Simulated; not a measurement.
# Zn18O17C, r2SCAN: a self-consistent calculation at fixed positions

Program: an electronic-structure code (development build), plane waves with its own PAW datasets. The cell is a crystal's, with a point defect. It was generated, and needn't be a real material.

## Input

Lengths are in Å, energies in eV and positions fractional. Keys for the starting density, mixing and convergence are left out.

```yaml
crystal:
  lattice:
    - [9.87415409, 0.0, 0.0]
    - [-4.93707704, 8.55126828, 0.0]
    - [0.0, 0.0, 5.31558628]
  atoms:
    - { symbol: Zn, position: [0.111111111, 0.888888889, 0.0] }
    - { symbol: Zn, position: [0.111111111, 0.222222222, 0.0] }
    - { symbol: Zn, position: [0.111111111, 0.555555556, 0.0] }
    - { symbol: Zn, position: [0.444444444, 0.888888889, 0.0] }
    - { symbol: Zn, position: [0.444444444, 0.222222222, 0.0] }
    - { symbol: Zn, position: [0.444444444, 0.555555556, 0.0] }
    - { symbol: Zn, position: [0.777777778, 0.888888889, 0.0] }
    - { symbol: Zn, position: [0.777777778, 0.222222222, 0.0] }
    - { symbol: Zn, position: [0.777777778, 0.555555556, 0.0] }
    - { symbol: Zn, position: [0.222222222, 0.777777778, 0.5] }
    - { symbol: Zn, position: [0.222222222, 0.111111111, 0.5] }
    - { symbol: Zn, position: [0.222222222, 0.444444444, 0.5] }
    - { symbol: Zn, position: [0.555555556, 0.777777778, 0.5] }
    - { symbol: Zn, position: [0.555555556, 0.111111111, 0.5] }
    - { symbol: Zn, position: [0.555555556, 0.444444444, 0.5] }
    - { symbol: Zn, position: [0.888888889, 0.777777778, 0.5] }
    - { symbol: Zn, position: [0.888888889, 0.111111111, 0.5] }
    - { symbol: Zn, position: [0.888888889, 0.444444444, 0.5] }
    - { symbol: O, position: [0.111111111, 0.888888889, 0.379] }
    - { symbol: O, position: [0.111111111, 0.222222222, 0.379] }
    - { symbol: O, position: [0.111111111, 0.555555556, 0.379] }
    - { symbol: O, position: [0.444444444, 0.888888889, 0.379] }
    - { symbol: O, position: [0.444444444, 0.222222222, 0.379] }
    - { symbol: O, position: [0.444444444, 0.555555556, 0.379] }
    - { symbol: O, position: [0.777777778, 0.888888889, 0.379] }
    - { symbol: O, position: [0.777777778, 0.222222222, 0.379] }
    - { symbol: O, position: [0.777777778, 0.555555556, 0.379] }
    - { symbol: O, position: [0.222222222, 0.777777778, 0.879] }
    - { symbol: O, position: [0.222222222, 0.111111111, 0.879] }
    - { symbol: O, position: [0.222222222, 0.444444444, 0.879] }
    - { symbol: O, position: [0.555555556, 0.777777778, 0.879] }
    - { symbol: O, position: [0.555555556, 0.111111111, 0.879] }
    - { symbol: O, position: [0.555555556, 0.444444444, 0.879] }
    - { symbol: O, position: [0.888888889, 0.777777778, 0.879] }
    - { symbol: O, position: [0.888888889, 0.111111111, 0.879] }
    - { symbol: C, position: [0.888888889, 0.444444444, 0.879], spin: 2.0 }
kpoints:
  mp_grid: { grid: [2, 2, 4], shift: [0.0, 0.0, 0.5] }
magnetization:
  spin_polarized: true
scf:
  occupations: { method: gaussian, width: 0.0331 }
hamiltonian:
  pseudopotentials: { kind: paw }
  xc: r2scan
basis:
  ecutwfc: 500
```

## Result

- Free energy: -69786.2192 eV per cell, -1938.5061 eV per atom (its zero depends on the PAW datasets)
- Energy extrapolated to zero smearing: -69786.2192 eV per cell
- Valence electrons: 322
- k-points at the start of the run: 8 (the crystal's symmetry wasn't imposed)
- Spin: collinear

Electrons near each atom are the smooth valence density's integral over a sphere (radii in Å: Zn 1.40, O 0.95, C 1.06). The spheres may overlap, only waves up to 11 Å⁻¹ are summed, and the values aren't ionic charges. The spin moments are the program's own, from other spheres that don't overlap.

| Atom | Electrons | Spin moment, μB |
|---|---|---|
| Zn 1 | 11.59 | 0.00 |
| Zn 2 | 11.59 | 0.00 |
| Zn 3 | 11.66 | 0.07 |
| Zn 4 | 11.60 | 0.00 |
| Zn 5 | 11.59 | 0.00 |
| Zn 6 | 11.60 | 0.00 |
| Zn 7 | 11.59 | 0.01 |
| Zn 8 | 11.66 | 0.07 |
| Zn 9 | 11.66 | 0.07 |
| Zn 10 | 11.59 | 0.00 |
| Zn 11 | 11.60 | 0.00 |
| Zn 12 | 11.59 | 0.00 |
| Zn 13 | 11.60 | 0.00 |
| Zn 14 | 11.59 | 0.00 |
| Zn 15 | 11.59 | 0.00 |
| Zn 16 | 11.60 | 0.00 |
| Zn 17 | 11.60 | 0.00 |
| Zn 18 | 11.67 | 0.06 |
| O 19 | 5.72 | 0.00 |
| O 20 | 5.72 | 0.00 |
| O 21 | 5.71 | 0.06 |
| O 22 | 5.72 | 0.00 |
| O 23 | 5.72 | 0.00 |
| O 24 | 5.72 | 0.00 |
| O 25 | 5.72 | 0.00 |
| O 26 | 5.71 | 0.07 |
| O 27 | 5.71 | 0.07 |
| O 28 | 5.72 | 0.03 |
| O 29 | 5.72 | 0.00 |
| O 30 | 5.72 | 0.03 |
| O 31 | 5.72 | 0.00 |
| O 32 | 5.72 | 0.03 |
| O 33 | 5.72 | 0.03 |
| O 34 | 5.71 | 0.05 |
| O 35 | 5.71 | 0.05 |
| C 36 | 3.66 | 0.78 |

Long-wave Fourier components of the smooth valence density, as its integral over the cell times exp(-iG·r), in electrons:

| h k l | d, Å | Re | Im |
|---|---|---|---|
| 1 0 0 | 8.551 | -1.55 | -1.31 |
| 0 1 0 | 8.551 | 1.89 | 0.68 |
| 1 -1 0 | 8.551 | 1.89 | 0.68 |
| 0 0 1 | 5.316 | -1.53 | -1.41 |
| 1 1 0 | 4.937 | 1.03 | 1.79 |
| 2 -1 0 | 4.937 | 1.03 | 1.79 |
| 1 -2 0 | 4.937 | -2.03 | 0.00 |
| 1 0 1 | 4.514 | -0.25 | -2.05 |
| 1 0 -1 | 4.514 | -2.12 | 0.12 |
| 0 1 1 | 4.514 | 0.92 | 1.81 |
| 0 1 -1 | 4.514 | 1.93 | -0.84 |
| 1 -1 1 | 4.514 | 0.92 | 1.81 |
| 1 -1 -1 | 4.514 | 1.93 | -0.84 |
| 2 0 0 | 4.276 | -0.32 | -2.10 |

This state isn't known to be the ground state.
